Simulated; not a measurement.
# CoGa8Tm2, r2SCAN: a self-consistent calculation at fixed positions

Program: an electronic-structure code (development build), plane waves with its own PAW datasets. The cell is a known structure type with other elements put in, then strained and with its atoms displaced. It was generated, and needn't be a real material.

## Input

Lengths are in Å, energies in eV and positions fractional. Keys for the starting density, mixing and convergence are left out.

```yaml
crystal:
  lattice:
    - [4.205946, -0.017818, -0.000347]
    - [-0.017818, 4.309973, -0.006012]
    - [-0.000909, -0.015743, 11.163255]
  atoms:
    - { symbol: Co, position: [0.036153, 0.987333, 0.010272] }
    - { symbol: Ga, position: [0.002541, 0.461771, 0.09303] }
    - { symbol: Ga, position: [0.438541, 0.034332, 0.106776] }
    - { symbol: Ga, position: [0.011996, 0.477999, 0.900794] }
    - { symbol: Ga, position: [0.498668, 0.003688, 0.878185] }
    - { symbol: Ga, position: [0.492929, 0.537814, 0.282949] }
    - { symbol: Ga, position: [0.481158, 0.46961, 0.735307] }
    - { symbol: Tm, position: [0.015119, 0.934874, 0.300932] }
    - { symbol: Tm, position: [0.022676, 0.993277, 0.69188] }
    - { symbol: Ga, position: [0.985412, 0.552028, 0.484251] }
    - { symbol: Ga, position: [0.469976, 0.970621, 0.525972] }
kpoints:
  mp_grid: { grid: [4, 4, 2], shift: [0.5, 0.5, 0.5] }
magnetization:
  spin_polarized: false
scf:
  occupations: { method: fermi_dirac, width: 0.0317 }
  lower_state_search: standard
hamiltonian:
  pseudopotentials: { kind: paw }
  xc: r2scan
basis:
  ecutwfc: 500
```

## Result

- Free energy: -61299.0760 eV per cell, -5572.6433 eV per atom (its zero depends on the PAW datasets)
- Energy extrapolated to zero smearing: -61299.0290 eV per cell
- Valence electrons: 167
- k-points at the start of the run: 16
- Spin: not polarised

Electrons near each atom are the smooth valence density's integral over a sphere (radii in Å: Co 1.39, Ga 1.40, Tm 1.40). The spheres may overlap, only waves up to 11 Å⁻¹ are summed, and the values aren't ionic charges.

| Atom | Electrons |
|---|---|
| Co 1 | 17.39 |
| Ga 2 | 12.49 |
| Ga 3 | 12.51 |
| Ga 4 | 12.37 |
| Ga 5 | 12.18 |
| Ga 6 | 12.04 |
| Ga 7 | 12.03 |
| Tm 8 | 21.03 |
| Tm 9 | 21.02 |
| Ga 10 | 11.94 |
| Ga 11 | 11.95 |

Long-wave Fourier components of the smooth valence density, as its integral over the cell times exp(-iG·r), in electrons:

| h k l | d, Å | Re | Im |
|---|---|---|---|
| 0 0 1 | 11.163 | 12.6 | 0.90 |
| 0 0 2 | 5.582 | -4.34 | -1.74 |
| 0 1 0 | 4.310 | 30.1 | 8.81 |
| 1 0 0 | 4.206 | 30.8 | -15.5 |
| 0 1 -1 | 4.024 | -4.95 | -15.2 |
| 0 1 1 | 4.017 | 12.9 | -9.06 |
| 1 0 -1 | 3.936 | 7.02 | 0.50 |
| 1 0 1 | 3.936 | 6.53 | -9.41 |
| 0 0 3 | 3.721 | 18.1 | -2.19 |
| 0 1 -2 | 3.416 | 9.61 | 8.47 |
| 0 1 2 | 3.407 | -5.17 | -12.9 |
| 1 0 -2 | 3.359 | 15.1 | 0.26 |
| 1 0 2 | 3.359 | 5.62 | -1.09 |
| 1 -1 0 | 3.023 | 7.45 | -17.5 |

This state isn't known to be the ground state.
